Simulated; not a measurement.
# Lu2Ge2O7, r2SCAN: a self-consistent calculation at fixed positions

Program: an electronic-structure code (development build), plane waves with its own PAW datasets. The cell is a known structure type with other elements put in, at an estimated volume. It was generated, and needn't be a real material.

## Input

Lengths are in Å, energies in eV and positions fractional. Keys for the starting density, mixing and convergence are left out.

```yaml
crystal:
  lattice:
    - [3.392302, 4.432267, 0.0]
    - [3.392302, -4.432267, 0.0]
    - [0.982002, 0.0, -4.623926]
  atoms:
    - { symbol: Lu, position: [0.30718, 0.69282, 0.0] }
    - { symbol: Lu, position: [0.69282, 0.30718, 0.0] }
    - { symbol: Ge, position: [0.2196, 0.2196, 0.5879] }
    - { symbol: Ge, position: [0.7804, 0.7804, 0.4121] }
    - { symbol: O, position: [0.0, 0.0, 0.5] }
    - { symbol: O, position: [0.3832, 0.3832, 0.2844] }
    - { symbol: O, position: [0.6168, 0.6168, 0.7156] }
    - { symbol: O, position: [0.3877, 0.0857, 0.78] }
    - { symbol: O, position: [0.9143, 0.6123, 0.22] }
    - { symbol: O, position: [0.6123, 0.9143, 0.22] }
    - { symbol: O, position: [0.0857, 0.3877, 0.78] }
kpoints:
  mp_grid: { grid: [4, 4, 4], shift: [0.0, 0.0, 0.0] }
magnetization:
  spin_polarized: false
scf:
  occupations: { method: gaussian, width: 0.1978 }
  lower_state_search: "off"
hamiltonian:
  pseudopotentials: { kind: paw }
  xc: r2scan
basis:
  ecutwfc: 500
```

## Result

- Free energy: -42083.8576 eV per cell, -3825.8052 eV per atom (its zero depends on the PAW datasets)
- Energy extrapolated to zero smearing: -42083.8576 eV per cell
- Valence electrons: 120
- k-points at the start of the run: 24
- Spin: not polarised

Electrons near each atom are the smooth valence density's integral over a sphere (radii in Å: Lu 1.40, Ge 1.40, O 0.95). The spheres may overlap, only waves up to 11 Å⁻¹ are summed, and the values aren't ionic charges.

| Atom | Electrons |
|---|---|
| Lu 1 | 23.01 |
| Lu 2 | 23.01 |
| Ge 3 | 16.83 |
| Ge 4 | 16.83 |
| O 5 | 6.12 |
| O 6 | 5.98 |
| O 7 | 5.98 |
| O 8 | 5.95 |
| O 9 | 5.95 |
| O 10 | 5.95 |
| O 11 | 5.95 |

Long-wave Fourier components of the smooth valence density, as the integral over the cell of the density times exp(-iG·r), in electrons:

| h k l | d, Å | Re | Im |
|---|---|---|---|
| 0 1 0 | 5.313 | -12.3 | 0.00 |
| 1 0 0 | 5.313 | -12.3 | 0.00 |
| 0 0 1 | 4.624 | 18.3 | 0.00 |
| 1 -1 0 | 4.432 | 1.07 | 0.00 |
| 0 1 1 | 3.816 | -4.40 | 0.00 |
| 1 0 1 | 3.816 | -4.40 | 0.00 |
| 1 1 0 | 3.318 | 4.31 | 0.00 |
| 0 1 -1 | 3.232 | -33.6 | 0.00 |
| 1 0 -1 | 3.232 | -33.6 | 0.00 |
| 1 -1 1 | 3.200 | -51.4 | 0.00 |
| 1 -1 -1 | 3.200 | -51.4 | 0.00 |
| 1 1 1 | 3.008 | 56.9 | 0.00 |
| 1 -2 0 | 2.699 | 28.4 | 0.00 |
| 2 -1 0 | 2.699 | 28.4 | 0.00 |

This state isn't known to be the ground state.
